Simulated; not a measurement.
# F8Mn4, r2SCAN: a self-consistent calculation at fixed positions

Program: an electronic-structure code (development build), plane waves with its own PAW datasets. The cell is a slab in vacuum. It was generated, and needn't be a real material.

## Input

Lengths are in Å, energies in eV and positions fractional. Keys for the starting density, mixing and convergence are left out.

```yaml
crystal:
  lattice:
    - [5.094258, 0.0, 0.0]
    - [0.206211, -5.39553, 0.0]
    - [0.0, 0.0, 21.15507519]
  atoms:
    - { symbol: F, position: [0.209363, 0.64003, 0.52449649] }
    - { symbol: F, position: [0.207998, 0.374101, 0.4292776] }
    - { symbol: F, position: [0.81251, 0.631926, 0.4256772] }
    - { symbol: F, position: [0.813308, 0.399942, 0.52369273] }
    - { symbol: Mn, position: [0.004548, 0.025127, 0.47524516] }
    - { symbol: Mn, position: [0.511973, 0.516349, 0.47471889] }
    - { symbol: Mn, position: [0.018986, 0.537346, 0.59820516] }
    - { symbol: Mn, position: [0.521112, 0.026452, 0.59740749] }
    - { symbol: F, position: [0.309448, 0.303661, 0.54666433] }
    - { symbol: F, position: [0.295413, 0.721261, 0.40395821] }
    - { symbol: F, position: [0.710428, 0.287531, 0.40179484] }
    - { symbol: F, position: [0.727651, 0.743311, 0.5477134] }
kpoints:
  mp_grid: { grid: [4, 4, 1], shift: [0.5, 0.0, 0.0] }
magnetization:
  spin_polarized: false
scf:
  occupations: { method: fermi_dirac }
  lower_state_search: "off"
hamiltonian:
  pseudopotentials: { kind: paw }
  xc: r2scan
efield:
  axis: 3
  dipole_correction: true
  amplitude: 0.098
basis:
  ecutwfc: 500
```

## Result

- Free energy: -22072.9278 eV per cell, -1839.4106 eV per atom (its zero depends on the PAW datasets)
- Energy extrapolated to zero smearing: -22072.6992 eV per cell
- Valence electrons: 116
- k-points at the start of the run: 8
- Spin: not polarised

Electrons near each atom are the smooth valence density's integral over a sphere (radii in Å: F 0.96, Mn 1.40). The spheres may overlap, only waves up to 11 Å⁻¹ are summed, and the values aren't ionic charges.

| Atom | Electrons |
|---|---|
| F 1 | 6.77 |
| F 2 | 6.60 |
| F 3 | 6.59 |
| F 4 | 6.75 |
| Mn 5 | 13.41 |
| Mn 6 | 14.60 |
| Mn 7 | 14.21 |
| Mn 8 | 13.85 |
| F 9 | 6.72 |
| F 10 | 6.56 |
| F 11 | 6.55 |
| F 12 | 6.72 |

Long-wave Fourier components of the smooth valence density, as its integral over the cell times exp(-iG·r), in electrons:

| h k l | d, Å | Re | Im |
|---|---|---|---|
| 0 0 1 | 21.155 | -105 | 4.30 |
| 0 0 2 | 10.578 | 74.5 | -6.00 |
| 0 0 3 | 7.052 | -36.5 | 4.17 |
| 0 1 0 | 5.396 | -23.3 | 1.94 |
| 0 0 4 | 5.289 | 2.93 | 0.11 |
| 0 1 1 | 5.228 | 20.9 | 1.89 |
| 0 1 -1 | 5.228 | 22.5 | -5.30 |
| 1 0 0 | 5.090 | 1.62 | 0.63 |
| 1 0 1 | 4.949 | -1.86 | -0.56 |
| 1 0 -1 | 4.949 | -1.92 | -0.40 |
| 0 1 2 | 4.806 | -15.7 | -4.64 |
| 0 1 -2 | 4.806 | -18.4 | 6.77 |
| 1 0 2 | 4.587 | 2.58 | 0.58 |
| 1 0 -2 | 4.587 | 2.50 | -0.36 |

This state isn't known to be the ground state.
